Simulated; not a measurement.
# Au4In4Na4, r2SCAN: a self-consistent calculation at fixed positions

Program: an electronic-structure code (development build), plane waves with its own PAW datasets. The cell is a known structure type with other elements put in, then strained and with its atoms displaced. It was generated, and needn't be a real material.

## Input

Lengths are in Å, energies in eV and positions fractional. Keys for the starting density, mixing and convergence are left out.

```yaml
crystal:
  lattice:
    - [7.25775, -0.38127, -0.109066]
    - [-0.412481, 8.33486, 0.29678]
    - [-0.066088, 0.166223, 4.720814]
  atoms:
    - { symbol: Au, position: [0.174853, 0.357322, 0.270798] }
    - { symbol: Au, position: [0.760613, 0.637579, 0.709704] }
    - { symbol: Au, position: [0.738242, 0.146465, 0.206052] }
    - { symbol: Au, position: [0.287712, 0.878188, 0.746705] }
    - { symbol: In, position: [0.333675, 0.024661, 0.263062] }
    - { symbol: In, position: [0.64488, 0.957763, 0.717941] }
    - { symbol: In, position: [0.835916, 0.440314, 0.193501] }
    - { symbol: In, position: [0.156497, 0.570481, 0.79103] }
    - { symbol: Na, position: [0.521205, 0.677037, 0.259073] }
    - { symbol: Na, position: [0.529941, 0.318028, 0.810482] }
    - { symbol: Na, position: [0.012244, 0.829921, 0.246898] }
    - { symbol: Na, position: [0.978992, 0.141011, 0.750631] }
kpoints:
  mp_grid: { grid: [3, 2, 4], shift: [0.5, 0.5, 0.0] }
magnetization:
  spin_polarized: false
scf:
  occupations: { method: fermi_dirac }
  lower_state_search: "off"
hamiltonian:
  pseudopotentials: { kind: paw }
  xc: r2scan
basis:
  ecutwfc: 500
```

## Result

- Free energy: -81058.5696 eV per cell, -6754.8808 eV per atom (its zero depends on the PAW datasets)
- Energy extrapolated to zero smearing: -81058.4898 eV per cell
- Valence electrons: 164
- k-points at the start of the run: 12
- Spin: not polarised

Electrons near each atom are the smooth valence density's integral over a sphere (radii in Å: Au 1.40, In 1.40, Na 1.40). The spheres may overlap, only waves up to 11 Å⁻¹ are summed, and the values aren't ionic charges.

| Atom | Electrons |
|---|---|
| Au 1 | 17.83 |
| Au 2 | 17.85 |
| Au 3 | 17.97 |
| Au 4 | 18.03 |
| In 5 | 11.54 |
| In 6 | 11.53 |
| In 7 | 11.61 |
| In 8 | 11.43 |
| Na 9 | 8.30 |
| Na 10 | 8.30 |
| Na 11 | 8.33 |
| Na 12 | 8.36 |

Long-wave Fourier components of the smooth valence density, as its integral over the cell times exp(-iG·r), in electrons:

| h k l | d, Å | Re | Im |
|---|---|---|---|
| 0 1 0 | 8.287 | 4.53 | 0.58 |
| 1 0 0 | 7.229 | 3.28 | 4.87 |
| 1 -1 0 | 5.740 | -21.4 | 0.88 |
| 1 1 0 | 5.195 | -9.69 | -11.3 |
| 0 0 1 | 4.711 | 3.82 | -0.17 |
| 0 1 1 | 4.222 | -32.7 | -5.02 |
| 0 2 0 | 4.144 | 6.38 | 0.03 |
| 1 0 -1 | 3.990 | 2.06 | 10.5 |
| 0 1 -1 | 3.980 | 25.7 | -11.0 |
| 1 0 1 | 3.905 | 0.08 | -5.02 |
| 1 -1 -1 | 3.766 | -19.6 | -2.69 |
| 1 -2 0 | 3.761 | -37.0 | -5.71 |
| 2 0 0 | 3.614 | -33.5 | -10.0 |
| 1 1 1 | 3.536 | 10.7 | 6.98 |

This state isn't known to be the ground state.
